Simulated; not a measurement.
# As4Fe4Li4, PBE: a self-consistent calculation at fixed positions

Program: an electronic-structure code (development build), plane waves with its own PAW datasets. The cell is strained, with displaced atoms. It was generated, and needn't be a real material.

## Input

Lengths are in Å, energies in eV and positions fractional. Keys for the starting density, mixing and convergence are left out.

```yaml
crystal:
  lattice:
    - [7.780969, 0.003256, -0.006878]
    - [0.001628, 3.89216, 0.00459]
    - [-0.005764, 0.007693, 6.502057]
  atoms:
    - { symbol: As, position: [0.127572, 0.248911, 0.245777] }
    - { symbol: As, position: [0.633347, 0.259198, 0.226584] }
    - { symbol: As, position: [0.371955, 0.79104, 0.774187] }
    - { symbol: As, position: [0.857266, 0.78063, 0.766218] }
    - { symbol: Fe, position: [0.359573, 0.245599, 0.008451] }
    - { symbol: Fe, position: [0.902674, 0.252785, 0.000629] }
    - { symbol: Fe, position: [0.122309, 0.784188, 0.008432] }
    - { symbol: Fe, position: [0.637162, 0.741863, 0.99896] }
    - { symbol: Li, position: [0.116457, 0.235355, 0.652734] }
    - { symbol: Li, position: [0.640897, 0.251632, 0.651793] }
    - { symbol: Li, position: [0.39117, 0.735403, 0.330127] }
    - { symbol: Li, position: [0.881277, 0.767065, 0.346159] }
kpoints:
  mp_grid: { grid: [3, 5, 3], shift: [0.0, 0.0, 0.0] }
magnetization:
  spin_polarized: false
scf:
  occupations: { method: fermi_dirac }
  lower_state_search: "off"
hamiltonian:
  pseudopotentials: { kind: paw }
  xc: pbe
basis:
  ecutwfc: 420
```

## Result

- Free energy: -38169.0110 eV per cell, -3180.7509 eV per atom (its zero depends on the PAW datasets)
- Energy extrapolated to zero smearing: -38168.8366 eV per cell
- Valence electrons: 136
- k-points at the start of the run: 23
- Spin: not polarised

Electrons near each atom are the smooth valence density's integral over a sphere (radii in Å: As 1.40, Fe 1.40, Li 1.40). The spheres may overlap, only waves up to 11 Å⁻¹ are summed, and the values aren't ionic charges.

| Atom | Electrons |
|---|---|
| As 1 | 14.30 |
| As 2 | 14.18 |
| As 3 | 14.18 |
| As 4 | 14.27 |
| Fe 5 | 15.76 |
| Fe 6 | 15.79 |
| Fe 7 | 15.79 |
| Fe 8 | 15.79 |
| Li 9 | 2.66 |
| Li 10 | 2.65 |
| Li 11 | 2.62 |
| Li 12 | 2.65 |

Long-wave Fourier components of the smooth valence density, as its integral over the cell times exp(-iG·r), in electrons:

| h k l | d, Å | Re | Im |
|---|---|---|---|
| 1 0 0 | 7.781 | 3.40 | -0.42 |
| 0 0 1 | 6.502 | 59.3 | -1.78 |
| 1 0 -1 | 4.994 | 3.65 | -0.41 |
| 1 0 1 | 4.985 | -0.20 | -2.44 |
| 0 1 0 | 3.892 | 7.09 | -0.91 |
| 2 0 0 | 3.890 | -3.85 | -1.08 |
| 1 1 0 | 3.482 | -1.63 | -6.38 |
| 1 -1 0 | 3.480 | 6.08 | -0.61 |
| 0 1 1 | 3.343 | -33.3 | 5.97 |
| 2 0 -1 | 3.341 | 35.5 | 2.09 |
| 0 1 -1 | 3.336 | 38.2 | -4.54 |
| 2 0 1 | 3.336 | -36.0 | -1.63 |
| 0 0 2 | 3.251 | 3.39 | -1.00 |
| 1 -1 -1 | 3.072 | 4.50 | -1.25 |

This state isn't known to be the ground state.
